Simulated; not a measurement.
# EuGeSe4Li2, PBE: a self-consistent calculation at fixed positions

Program: an electronic-structure code (development build), plane waves with its own PAW datasets. The cell is a known structure type with other elements put in, then strained and with its atoms displaced. It was generated, and needn't be a real material.

## Input

Lengths are in Å, energies in eV and positions fractional. Keys for the starting density, mixing and convergence are left out.

```yaml
crystal:
  lattice:
    - [-3.640704, 3.614925, 3.963178]
    - [3.861381, -3.430171, 3.993727]
    - [3.4258, 3.215267, -3.806063]
  atoms:
    - { symbol: Eu, position: [0.000507, 0.98534, 0.984331] }
    - { symbol: Ge, position: [0.494533, 0.492571, 0.994547] }
    - { symbol: Se, position: [0.466451, 0.469484, 0.635936] }
    - { symbol: Se, position: [0.53166, 0.134826, 0.998549] }
    - { symbol: Se, position: [0.861475, 0.844236, 0.375088] }
    - { symbol: Se, position: [0.140792, 0.534209, 0.005581] }
    - { symbol: Li, position: [0.722672, 0.249256, 0.501614] }
    - { symbol: Li, position: [0.228692, 0.735471, 0.491688] }
kpoints:
  mp_grid: { grid: [4, 3, 4], shift: [0.5, 0.0, 0.5] }
magnetization:
  spin_polarized: false
scf:
  occupations: { method: fermi_dirac }
  lower_state_search: "off"
hamiltonian:
  pseudopotentials: { kind: paw }
  xc: pbe
basis:
  ecutwfc: 420
```

## Result

- Free energy: -35347.9013 eV per cell, -4418.4877 eV per atom (its zero depends on the PAW datasets)
- Energy extrapolated to zero smearing: -35347.4213 eV per cell
- Valence electrons: 101
- k-points at the start of the run: 24
- Spin: not polarised

Electrons near each atom are the smooth valence density's integral over a sphere (radii in Å: Eu 1.40, Ge 1.40, Se 1.40, Li 1.40). The spheres may overlap, only waves up to 11 Å⁻¹ are summed, and the values aren't ionic charges.

| Atom | Electrons |
|---|---|
| Eu 1 | 14.65 |
| Ge 2 | 13.49 |
| Se 3 | 15.37 |
| Se 4 | 15.05 |
| Se 5 | 15.11 |
| Se 6 | 15.06 |
| Li 7 | 2.61 |
| Li 8 | 2.70 |

Long-wave Fourier components of the smooth valence density, as its integral over the cell times exp(-iG·r), in electrons:

| h k l | d, Å | Re | Im |
|---|---|---|---|
| 0 1 0 | 5.517 | -9.10 | 2.17 |
| 1 0 0 | 5.301 | -8.03 | -0.77 |
| 1 0 -1 | 5.219 | -9.95 | 2.07 |
| 1 -1 0 | 5.135 | 26.3 | -2.94 |
| 0 1 -1 | 5.052 | -9.67 | 1.08 |
| 0 0 1 | 4.823 | 28.8 | 1.87 |
| 1 1 -1 | 3.971 | -4.01 | -1.40 |
| 1 -1 -1 | 3.634 | -9.65 | -2.26 |
| 1 -1 1 | 3.407 | -10.6 | 2.59 |
| 1 1 0 | 3.179 | 20.2 | 37.7 |
| 0 2 -1 | 3.145 | 24.5 | -34.8 |
| 2 0 -1 | 3.137 | 22.2 | -35.2 |
| 1 -2 0 | 3.072 | 3.81 | -25.2 |
| 2 -1 -1 | 3.014 | 3.08 | 23.8 |

This state isn't known to be the ground state.
